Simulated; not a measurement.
# LuSe, PBE: a self-consistent calculation at fixed positions

Program: an electronic-structure code (development build), plane waves with its own PAW datasets. The cell is a known structure type with other elements put in, at an estimated volume. It was generated, and needn't be a real material.

## Input

Lengths are in Å, energies in eV and positions fractional. Keys for the starting density, mixing and convergence are left out.

```yaml
crystal:
  lattice:
    - [0.0, 2.757299, 2.757299]
    - [2.757299, 0.0, 2.757299]
    - [2.757299, 2.757299, 0.0]
  atoms:
    - { symbol: Lu, position: [0.0, 0.0, 0.0] }
    - { symbol: Se, position: [0.5, 0.5, 0.5] }
kpoints:
  mp_grid: { grid: [6, 6, 6], shift: [0.0, 0.0, 0.0] }
magnetization:
  spin_polarized: false
scf:
  occupations: { method: fermi_dirac }
  lower_state_search: "off"
hamiltonian:
  pseudopotentials: { kind: paw }
  xc: pbe
basis:
  ecutwfc: 420
```

## Result

- Free energy: -20204.5200 eV per cell, -10102.2600 eV per atom (its zero depends on the PAW datasets)
- Energy extrapolated to zero smearing: -20204.5096 eV per cell
- Valence electrons: 41
- k-points at the start of the run: 16
- Spin: not polarised

Electrons near each atom are the smooth valence density's integral over a sphere (radii in Å: Lu 1.40, Se 1.40). The spheres may overlap, only waves up to 11 Å⁻¹ are summed, and the values aren't ionic charges.

| Atom | Electrons |
|---|---|
| Lu 1 | 23.02 |
| Se 2 | 15.35 |

Long-wave Fourier components of the smooth valence density, as its integral over the cell times exp(-iG·r), in electrons:

| h k l | d, Å | Re | Im |
|---|---|---|---|
| 0 0 1 | 3.184 | 6.44 | 0.00 |
| 0 1 0 | 3.184 | 6.44 | 0.00 |
| 1 0 0 | 3.184 | 6.44 | 0.00 |
| 1 1 1 | 3.184 | 6.44 | 0.00 |
| 0 1 1 | 2.757 | 26.6 | 0.00 |
| 1 0 1 | 2.757 | 26.6 | 0.00 |
| 1 1 0 | 2.757 | 26.6 | 0.00 |
| 0 1 -1 | 1.950 | 19.8 | 0.00 |
| 1 0 -1 | 1.950 | 19.8 | 0.00 |
| 1 1 2 | 1.950 | 19.8 | 0.00 |
| 1 2 1 | 1.950 | 19.8 | 0.00 |
| 1 -1 0 | 1.950 | 19.8 | 0.00 |
| 2 1 1 | 1.950 | 19.8 | 0.00 |
| 0 1 2 | 1.663 | 3.73 | 0.00 |

This state isn't known to be the ground state.
